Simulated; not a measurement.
# Se2CrRb, r2SCAN0: a self-consistent calculation at fixed positions

Program: an electronic-structure code (development build), plane waves with its own PAW datasets. The cell is a known structure type with other elements put in, then strained and with its atoms displaced. It was generated, and needn't be a real material.

## Input

Lengths are in Å, energies in eV and positions fractional. Keys for the starting density, mixing and convergence are left out.

```yaml
crystal:
  lattice:
    - [3.989647, 0.047073, -0.021173]
    - [-1.954057, 3.496314, 0.003022]
    - [-2.019592, 1.133924, 7.205955]
  atoms:
    - { symbol: Se, position: [0.235877, 0.762102, 0.706762], spin: 0.0 }
    - { symbol: Se, position: [0.774636, 0.231201, 0.301796], spin: 0.0 }
    - { symbol: Cr, position: [0.506437, 0.491597, 0.504395], spin: 3.0 }
    - { symbol: Rb, position: [0.006955, 0.003968, 0.004599], spin: 0.0 }
kpoints:
  mp_grid: { grid: [3, 3, 2], shift: [0, 0, 0] }
magnetization:
  spin_polarized: true
scf:
  occupations: { method: fermi_dirac, width: 0.0417 }
hamiltonian:
  pseudopotentials: { kind: paw }
  xc: r2scan0
basis:
  ecutwfc: 500
```

## Result

The hybrid ran on the mesh above. Its free energy and density were then corrected to a 5×5×3 mesh, by adding the change that an r2SCAN run showed between the two meshes.

- Free energy: -17617.7839 eV per cell, -4404.4460 eV per atom (its zero depends on the PAW datasets)
- Valence electrons: 55
- k-points at the start of the run: 10
- Spin: collinear
- Total spin moment of the cell: about 3.0 μB

Electrons near each atom are the smooth valence density's integral over a sphere (radii in Å: Se 1.40, Cr 1.40, Rb 1.40). The spheres may overlap, only waves up to 11 Å⁻¹ are summed, and the values aren't ionic charges. The spin moments are the program's own, from other spheres that don't overlap.

| Atom | Electrons | Spin moment, μB |
|---|---|---|
| Se 1 | 15.06 | -0.24 |
| Se 2 | 15.07 | -0.24 |
| Cr 3 | 12.71 | 3.38 |
| Rb 4 | 7.55 | -0.02 |

Long-wave Fourier components of the smooth valence density, as its integral over the cell times exp(-iG·r), in electrons:

| h k l | d, Å | Re | Im |
|---|---|---|---|
| 0 0 1 | 7.197 | -14.0 | 0.37 |
| 0 0 2 | 3.599 | -4.78 | 0.22 |
| 0 1 0 | 3.476 | -2.82 | -0.61 |
| 1 0 0 | 3.454 | -2.25 | 0.10 |
| 1 -1 -1 | 3.397 | -3.23 | 0.65 |
| 1 0 -1 | 3.345 | -8.41 | -0.06 |
| 0 1 1 | 3.342 | -8.31 | 0.13 |
| 1 -1 0 | 3.267 | -8.15 | 0.22 |
| 0 1 -1 | 2.954 | 33.2 | 1.71 |
| 1 0 1 | 2.925 | 32.7 | -2.09 |
| 1 -1 -2 | 2.908 | 33.0 | -0.20 |
| 1 0 -2 | 2.737 | 4.29 | 0.12 |
| 0 1 2 | 2.723 | 4.69 | -0.60 |
| 1 -1 1 | 2.679 | 4.92 | 0.07 |

This state isn't known to be the ground state.
